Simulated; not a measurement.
# Ti2O2, PBE +U: a self-consistent calculation at fixed positions

Program: an electronic-structure code (development build), plane waves with its own PAW datasets. The cell is a known structure type with other elements put in, at an estimated volume. It was generated, and needn't be a real material.

## Input

Lengths are in Å, energies in eV and positions fractional. Keys for the starting density, mixing and convergence are left out.

```yaml
crystal:
  lattice:
    - [2.18162087, 2.18162087, 0.0]
    - [-2.18162087, 2.18162087, 0.0]
    - [0.0, 0.0, 4.36324174]
  atoms:
    - { symbol: Ti, position: [0.0, 0.0, 0.0], spin: 1.0 }
    - { symbol: Ti, position: [0.5, 0.5, 0.5], spin: -1.0 }
    - { symbol: O, position: [0.0, 0.0, 0.5] }
    - { symbol: O, position: [0.5, 0.5, 0.0] }
kpoints:
  mp_grid: { grid: [6, 6, 4], shift: [0.0, 0.0, 0.5] }
magnetization:
  spin_polarized: true
scf:
  occupations: { method: fermi_dirac, width: 0.0369 }
hamiltonian:
  pseudopotentials: { kind: paw }
  xc: pbe
  hubbard:
    sites: [{ species: Ti, l: d, u_eff: 5.57 }]
    projectors: all-electron-ortho-atomic
basis:
  ecutwfc: 420
```

## Result

- Free energy: -6131.8019 eV per cell, -1532.9505 eV per atom (its zero depends on the PAW datasets)
- Energy extrapolated to zero smearing: -6131.8019 eV per cell
- Valence electrons: 36
- k-points at the start of the run: 72 (the crystal's symmetry wasn't imposed)
- Spin: collinear
- Total spin moment of the cell: about 0.0 μB

Electrons near each atom are the smooth valence density's integral over a sphere (radii in Å: Ti 1.40, O 0.95). The spheres may overlap, only waves up to 11 Å⁻¹ are summed, and the values aren't ionic charges. The spin moments are the program's own, from other spheres that don't overlap.

| Atom | Electrons | Spin moment, μB |
|---|---|---|
| Ti 1 | 11.22 | 1.35 |
| Ti 2 | 11.22 | -1.35 |
| O 3 | 5.82 | 0.00 |
| O 4 | 5.82 | 0.00 |

Long-wave Fourier components of the smooth valence density, as its integral over the cell times exp(-iG·r), in electrons:

| h k l | d, Å | Re | Im |
|---|---|---|---|
| 1 0 1 | 2.519 | 4.72 | 0.00 |
| 1 0 -1 | 2.519 | 4.92 | 0.00 |
| 0 1 1 | 2.519 | 4.76 | 0.00 |
| 0 1 -1 | 2.519 | 4.76 | 0.00 |
| 1 -1 0 | 2.182 | 17.9 | 0.00 |
| 0 0 2 | 2.182 | 17.7 | 0.00 |
| 1 1 0 | 2.182 | 17.9 | 0.00 |
| 0 2 0 | 1.543 | 10.1 | 0.00 |
| 1 1 2 | 1.543 | 10.1 | 0.00 |
| 1 1 -2 | 1.543 | 10.6 | 0.00 |
| 1 -1 2 | 1.543 | 10.1 | 0.00 |
| 1 -1 -2 | 1.543 | 10.6 | 0.00 |
| 2 0 0 | 1.543 | 10.5 | 0.00 |
| 0 1 3 | 1.316 | 1.74 | 0.00 |

This state isn't known to be the ground state.
